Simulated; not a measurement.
# Pd2RhAl3, PBEsol with spin-orbit coupling: a self-consistent calculation at fixed positions

Program: an electronic-structure code (development build), plane waves with its own PAW datasets. The cell is a known structure type with other elements put in, at an estimated volume. It was generated, and needn't be a real material.

## Input

Lengths are in Å, energies in eV and positions fractional. Keys for the starting density, mixing and convergence are left out.

```yaml
crystal:
  lattice:
    - [2.559339, 4.432904, 0.0]
    - [-2.559339, 4.432904, 0.0]
    - [0.0, 0.0, 3.971285]
  atoms:
    - { symbol: Pd, position: [0.3333, 0.3334, 0.0], spin: 1, spin_axis: [0.0, 0.0, 1.0] }
    - { symbol: Pd, position: [0.6666, 0.6667, 0.0], spin: 1, spin_axis: [0.0, 0.0, 1.0] }
    - { symbol: Rh, position: [0.0, 0.0, 0.0], spin: 1, spin_axis: [0.0, 0.0, 1.0] }
    - { symbol: Al, position: [0.5, 0.5, 0.5] }
    - { symbol: Al, position: [0.5, 0.0, 0.5] }
    - { symbol: Al, position: [0.0, 0.5, 0.5] }
kpoints:
  mp_grid: { grid: [4, 4, 5], shift: [0.0, 0.0, 0.0] }
magnetization:
  noncollinear: true
  spin_orbit: true
scf:
  occupations: { method: methfessel_paxton, width: 0.0511 }
hamiltonian:
  pseudopotentials: { kind: paw_fr }
  xc: pbesol
basis:
  ecutwfc: 420
```

## Result

- Free energy: -21733.1662 eV per cell, -3622.1944 eV per atom (its zero depends on the PAW datasets)
- Energy extrapolated to zero smearing: -21733.1658 eV per cell
- Valence electrons: 62
- k-points at the start of the run: 30
- Spin: spinor wavefunctions
- Total spin moment of the cell: about (0.0, 0.0, 0.2) μB

Electrons near each atom are the smooth valence density's integral over a sphere (radii in Å: Pd 1.40, Rh 1.40, Al 1.40). The spheres may overlap, only waves up to 11 Å⁻¹ are summed, and the values aren't ionic charges. The spin moments are the program's own, under a smooth weight round each atom that overlaps its neighbours', so an atom can show some of a neighbour's spin and they needn't add up to the total.

| Atom | Electrons | Spin moment (x, y, z), μB |
|---|---|---|
| Pd 1 | 17.69 | 0.00, 0.00, 0.03 |
| Pd 2 | 17.69 | 0.00, 0.00, 0.03 |
| Rh 3 | 15.90 | 0.00, 0.00, 0.12 |
| Al 4 | 2.61 | 0.00, 0.00, 0.01 |
| Al 5 | 2.61 | 0.00, 0.00, 0.01 |
| Al 6 | 2.61 | 0.00, 0.00, 0.01 |

Long-wave Fourier components of the smooth valence density, as its integral over the cell times exp(-iG·r), in electrons:

| h k l | d, Å | Re | Im |
|---|---|---|---|
| 0 1 0 | 4.433 | -2.40 | 0.00 |
| 1 0 0 | 4.433 | -2.40 | 0.00 |
| 1 1 0 | 4.433 | -2.39 | 0.00 |
| 0 0 1 | 3.971 | 37.3 | 0.00 |
| 0 1 1 | 2.958 | -0.43 | 0.00 |
| 0 1 -1 | 2.958 | -0.43 | 0.00 |
| 1 0 1 | 2.958 | -0.43 | 0.00 |
| 1 0 -1 | 2.958 | -0.43 | 0.00 |
| 1 1 1 | 2.958 | -0.42 | 0.00 |
| 1 1 -1 | 2.958 | -0.42 | 0.00 |
| 1 -1 0 | 2.559 | 29.2 | 0.01 |
| 1 2 0 | 2.559 | 29.2 | -0.01 |
| 2 1 0 | 2.559 | 29.2 | 0.01 |
| 0 2 0 | 2.216 | -0.86 | 0.01 |

This state isn't known to be the ground state.
